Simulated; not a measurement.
# O4K2F2S2, PBE: a self-consistent calculation at fixed positions

Program: an electronic-structure code (development build), plane waves with its own PAW datasets. The cell is strained, with displaced atoms. It was generated, and needn't be a real material.

## Input

Lengths are in Å, energies in eV and positions fractional. Keys for the starting density, mixing and convergence are left out.

```yaml
crystal:
  lattice:
    - [6.795836, 0.048247, -0.111251]
    - [0.039245, 5.737261, -0.044321]
    - [-1.455552, -0.044554, 4.585286]
  atoms:
    - { symbol: O, position: [0.691525, 0.026041, 0.34907] }
    - { symbol: O, position: [0.315003, 0.535645, 0.673561] }
    - { symbol: O, position: [0.305045, 0.954273, 0.640792] }
    - { symbol: O, position: [0.709204, 0.464391, 0.340103] }
    - { symbol: K, position: [0.299074, 0.24194, 0.159496] }
    - { symbol: K, position: [0.710506, 0.764945, 0.823842] }
    - { symbol: F, position: [0.886826, 0.255713, 0.804009] }
    - { symbol: F, position: [0.114631, 0.745372, 0.229265] }
    - { symbol: S, position: [0.806097, 0.239326, 0.40757] }
    - { symbol: S, position: [0.16768, 0.754391, 0.573003] }
kpoints:
  mp_grid: { grid: [3, 3, 4], shift: [0.0, 0.5, 0.0] }
magnetization:
  spin_polarized: false
scf:
  occupations: { method: fermi_dirac }
  lower_state_search: "off"
hamiltonian:
  pseudopotentials: { kind: paw }
  xc: pbe
basis:
  ecutwfc: 420
```

## Result

- Free energy: -8767.6834 eV per cell, -876.7683 eV per atom (its zero depends on the PAW datasets)
- Energy extrapolated to zero smearing: -8767.6834 eV per cell
- Valence electrons: 68
- k-points at the start of the run: 19
- Spin: not polarised

Electrons near each atom are the smooth valence density's integral over a sphere (radii in Å: O 0.95, K 1.40, F 0.96, S 1.32). The spheres may overlap, only waves up to 11 Å⁻¹ are summed, and the values aren't ionic charges.

| Atom | Electrons |
|---|---|
| O 1 | 5.96 |
| O 2 | 5.77 |
| O 3 | 5.94 |
| O 4 | 5.94 |
| K 5 | 7.82 |
| K 6 | 7.82 |
| F 7 | 6.70 |
| F 8 | 6.84 |
| S 9 | 8.25 |
| S 10 | 8.17 |

Long-wave Fourier components of the smooth valence density, as its integral over the cell times exp(-iG·r), in electrons:

| h k l | d, Å | Re | Im |
|---|---|---|---|
| 1 0 0 | 6.444 | 2.22 | 0.61 |
| 0 1 0 | 5.736 | 0.99 | 0.57 |
| 0 0 1 | 4.561 | -9.15 | -0.17 |
| 1 0 -1 | 4.449 | 0.34 | 0.48 |
| 1 1 0 | 4.303 | 6.01 | 0.64 |
| 1 -1 0 | 4.266 | -7.23 | -0.12 |
| 0 1 -1 | 3.596 | 4.50 | -1.86 |
| 1 1 -1 | 3.551 | -20.5 | -0.49 |
| 0 1 1 | 3.544 | -6.40 | -2.63 |
| 1 -1 -1 | 3.481 | 22.6 | 0.17 |
| 1 0 1 | 3.265 | 2.88 | -0.23 |
| 2 0 0 | 3.222 | -24.9 | 1.15 |
| 2 0 -1 | 3.144 | 19.8 | 1.16 |
| 0 2 0 | 2.868 | -8.89 | 1.26 |

This state isn't known to be the ground state.
